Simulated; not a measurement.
# CdK4P2, HSE06: a self-consistent calculation at fixed positions

Program: an electronic-structure code (development build), plane waves with its own PAW datasets. The cell is a known structure type with other elements put in, at an estimated volume, with no exact symmetry. It was generated, and needn't be a real material.

## Input

Lengths are in Å, energies in eV and positions fractional. Keys for the starting density, mixing and convergence are left out.

```yaml
crystal:
  lattice:
    - [2.99900491, 5.57749364, -0.08890844]
    - [-3.23361725, 5.71294648, -0.00762635]
    - [-3.28410721, 1.86121942, 10.55475788]
  atoms:
    - { symbol: Cd, position: [0.021895, 0.036688, 0.014316] }
    - { symbol: K, position: [0.378299, 0.220319, 0.178827] }
    - { symbol: K, position: [0.624555, 0.796469, 0.831558] }
    - { symbol: P, position: [0.101064, 0.772519, 0.259118] }
    - { symbol: P, position: [0.891923, 0.233241, 0.721989] }
    - { symbol: K, position: [0.20133, 0.592336, 0.641825] }
    - { symbol: K, position: [0.790599, 0.393735, 0.399975] }
kpoints:
  mp_grid: { grid: [2, 2, 1], shift: [0, 0, 0] }
magnetization:
  spin_polarized: false
scf:
  occupations: { method: fermi_dirac, width: 0.0254 }
hamiltonian:
  pseudopotentials: { kind: paw }
  xc: hse06
basis:
  ecutwfc: 420
```

## Result

The hybrid ran on the mesh above. Its free energy and density were then corrected to a 4×4×2 mesh, by adding the change that a PBE run showed between the two meshes.

- Free energy: -15925.4728 eV per cell, -2275.0675 eV per atom (its zero depends on the PAW datasets)
- Valence electrons: 66
- k-points at the start of the run: 4
- Spin: not polarised

Electrons near each atom are the smooth valence density's integral over a sphere (radii in Å: Cd 1.40, K 1.40, P 1.39). The spheres may overlap, only waves up to 11 Å⁻¹ are summed, and the values aren't ionic charges.

| Atom | Electrons |
|---|---|
| Cd 1 | 18.58 |
| K 2 | 7.79 |
| K 3 | 7.79 |
| P 4 | 4.10 |
| P 5 | 4.04 |
| K 6 | 7.79 |
| K 7 | 7.79 |

Long-wave Fourier components of the smooth valence density, as its integral over the cell times exp(-iG·r), in electrons:

| h k l | d, Å | Re | Im |
|---|---|---|---|
| 0 0 1 | 10.526 | 13.7 | -0.43 |
| 1 1 0 | 5.570 | 14.8 | -5.25 |
| 0 1 1 | 5.483 | 16.4 | -4.51 |
| 1 1 1 | 5.282 | 8.95 | -6.63 |
| 0 0 2 | 5.263 | 1.63 | -3.73 |
| 1 0 0 | 5.254 | 17.1 | -2.03 |
| 0 1 0 | 5.215 | 9.68 | -4.60 |
| 1 0 -1 | 5.120 | 13.2 | -2.75 |
| 1 1 -1 | 4.629 | 4.21 | -2.79 |
| 0 1 2 | 4.573 | 7.53 | -6.88 |
| 1 0 1 | 4.370 | 4.92 | -4.13 |
| 1 1 2 | 4.170 | 31.9 | -12.7 |
| 1 0 -2 | 4.148 | 34.6 | 5.41 |
| 0 1 -1 | 4.141 | 34.2 | 0.17 |

This state isn't known to be the ground state.
